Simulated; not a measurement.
# Lu2Al2O6, LDA: a self-consistent calculation at fixed positions

Program: an electronic-structure code (development build), plane waves with its own PAW datasets. The cell is a known structure type with other elements put in, then strained and with its atoms displaced. It was generated, and needn't be a real material.

## Input

Lengths are in Å, energies in eV and positions fractional. Keys for the starting density, mixing and convergence are left out.

```yaml
crystal:
  lattice:
    - [1.789031, 3.152629, -0.0064]
    - [-1.801506, 3.159832, 0.049723]
    - [-0.160437, 0.071504, 10.122469]
  atoms:
    - { symbol: Lu, position: [0.999494, 0.019999, 0.001797] }
    - { symbol: Lu, position: [0.99697, 0.007959, 0.503034] }
    - { symbol: Al, position: [0.3092, 0.330085, 0.252239] }
    - { symbol: Al, position: [0.628454, 0.70073, 0.757999] }
    - { symbol: O, position: [0.964963, 0.040038, 0.241155] }
    - { symbol: O, position: [0.991156, 0.988169, 0.745689] }
    - { symbol: O, position: [0.330263, 0.339327, 0.084002] }
    - { symbol: O, position: [0.666927, 0.706444, 0.580986] }
    - { symbol: O, position: [0.342374, 0.327598, 0.428334] }
    - { symbol: O, position: [0.694726, 0.654721, 0.929449] }
kpoints:
  mp_grid: { grid: [6, 6, 2], shift: [0.0, 0.5, 0.0] }
magnetization:
  spin_polarized: false
scf:
  occupations: { method: fermi_dirac }
  lower_state_search: "off"
hamiltonian:
  pseudopotentials: { kind: paw }
  xc: lda
basis:
  ecutwfc: 420
```

## Result

- Free energy: -33360.2012 eV per cell, -3336.0201 eV per atom (its zero depends on the PAW datasets)
- Energy extrapolated to zero smearing: -33360.2012 eV per cell
- Valence electrons: 92
- k-points at the start of the run: 36
- Spin: not polarised

Electrons near each atom are the smooth valence density's integral over a sphere (radii in Å: Lu 1.40, Al 1.40, O 0.95). The spheres may overlap, only waves up to 11 Å⁻¹ are summed, and the values aren't ionic charges.

| Atom | Electrons |
|---|---|
| Lu 1 | 23.23 |
| Lu 2 | 23.22 |
| Al 3 | 3.63 |
| Al 4 | 3.48 |
| O 5 | 5.68 |
| O 6 | 5.67 |
| O 7 | 5.86 |
| O 8 | 5.82 |
| O 9 | 5.83 |
| O 10 | 5.85 |

Long-wave Fourier components of the smooth valence density, as its integral over the cell times exp(-iG·r), in electrons:

| h k l | d, Å | Re | Im |
|---|---|---|---|
| 0 0 1 | 10.118 | 0.21 | 0.04 |
| 0 0 2 | 5.059 | 41.3 | -2.97 |
| 0 0 3 | 3.373 | -0.65 | 0.36 |
| 1 1 0 | 3.156 | 33.4 | -1.26 |
| 0 1 0 | 3.125 | 35.2 | -3.59 |
| 1 0 0 | 3.115 | 35.1 | 1.97 |
| 1 1 1 | 3.025 | 7.56 | -2.73 |
| 0 1 1 | 3.015 | -11.4 | -0.68 |
| 1 1 -1 | 3.001 | -6.58 | -1.78 |
| 1 0 -1 | 2.994 | 8.61 | -0.36 |
| 1 0 1 | 2.960 | -6.42 | 0.74 |
| 0 1 -1 | 2.957 | 8.37 | -2.27 |
| 0 1 2 | 2.700 | 20.0 | -3.98 |
| 1 1 2 | 2.695 | 19.1 | -3.34 |

This state isn't known to be the ground state.
